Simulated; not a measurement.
# CaZn2Bi2, r2SCAN: a self-consistent calculation at fixed positions

Program: an electronic-structure code (development build), plane waves with its own PAW datasets. The cell is a known structure type with other elements put in, then strained and with its atoms displaced. It was generated, and needn't be a real material.

## Input

Lengths are in Å, energies in eV and positions fractional. Keys for the starting density, mixing and convergence are left out.

```yaml
crystal:
  lattice:
    - [4.704615, -0.000783, 0.003045]
    - [-2.352985, 4.077393, -0.000385]
    - [0.004953, 0.002137, 7.654946]
  atoms:
    - { symbol: Ca, position: [0.018096, 0.027016, 0.017063] }
    - { symbol: Zn, position: [0.351563, 0.710543, 0.604019] }
    - { symbol: Zn, position: [0.684371, 0.305255, 0.362215] }
    - { symbol: Bi, position: [0.313637, 0.618661, 0.216013] }
    - { symbol: Bi, position: [0.669501, 0.3245, 0.765125] }
kpoints:
  mp_grid: { grid: [5, 5, 3], shift: [0.0, 0.0, 0.0] }
magnetization:
  spin_polarized: false
scf:
  occupations: { method: fermi_dirac }
  lower_state_search: "off"
hamiltonian:
  pseudopotentials: { kind: paw }
  xc: r2scan
basis:
  ecutwfc: 500
```

## Result

- Free energy: -33296.2126 eV per cell, -6659.2425 eV per atom (its zero depends on the PAW datasets)
- Energy extrapolated to zero smearing: -33296.2050 eV per cell
- Valence electrons: 64
- k-points at the start of the run: 38
- Spin: not polarised

Electrons near each atom are the smooth valence density's integral over a sphere (radii in Å: Ca 1.40, Zn 1.40, Bi 1.40). The spheres may overlap, only waves up to 11 Å⁻¹ are summed, and the values aren't ionic charges.

| Atom | Electrons |
|---|---|
| Ca 1 | 8.42 |
| Zn 2 | 10.94 |
| Zn 3 | 10.96 |
| Bi 4 | 13.02 |
| Bi 5 | 12.94 |

Long-wave Fourier components of the smooth valence density, as its integral over the cell times exp(-iG·r), in electrons:

| h k l | d, Å | Re | Im |
|---|---|---|---|
| 0 0 1 | 7.655 | -3.30 | -2.37 |
| 0 1 0 | 4.077 | -11.2 | -3.15 |
| 1 -1 0 | 4.076 | -15.6 | 2.43 |
| 1 0 0 | 4.074 | -11.9 | -0.21 |
| 0 0 2 | 3.828 | -11.4 | -3.48 |
| 0 1 1 | 3.599 | 10.6 | 0.88 |
| 1 0 1 | 3.599 | 5.86 | -3.56 |
| 1 -1 1 | 3.599 | 21.4 | -1.31 |
| 0 1 -1 | 3.598 | 5.62 | -4.90 |
| 1 -1 -1 | 3.596 | 6.68 | 1.27 |
| 1 0 -1 | 3.595 | 17.7 | 0.76 |
| 1 0 2 | 2.792 | -7.27 | -2.77 |
| 0 1 2 | 2.791 | 31.2 | 3.96 |
| 1 -1 2 | 2.791 | 26.5 | 0.73 |

This state isn't known to be the ground state.
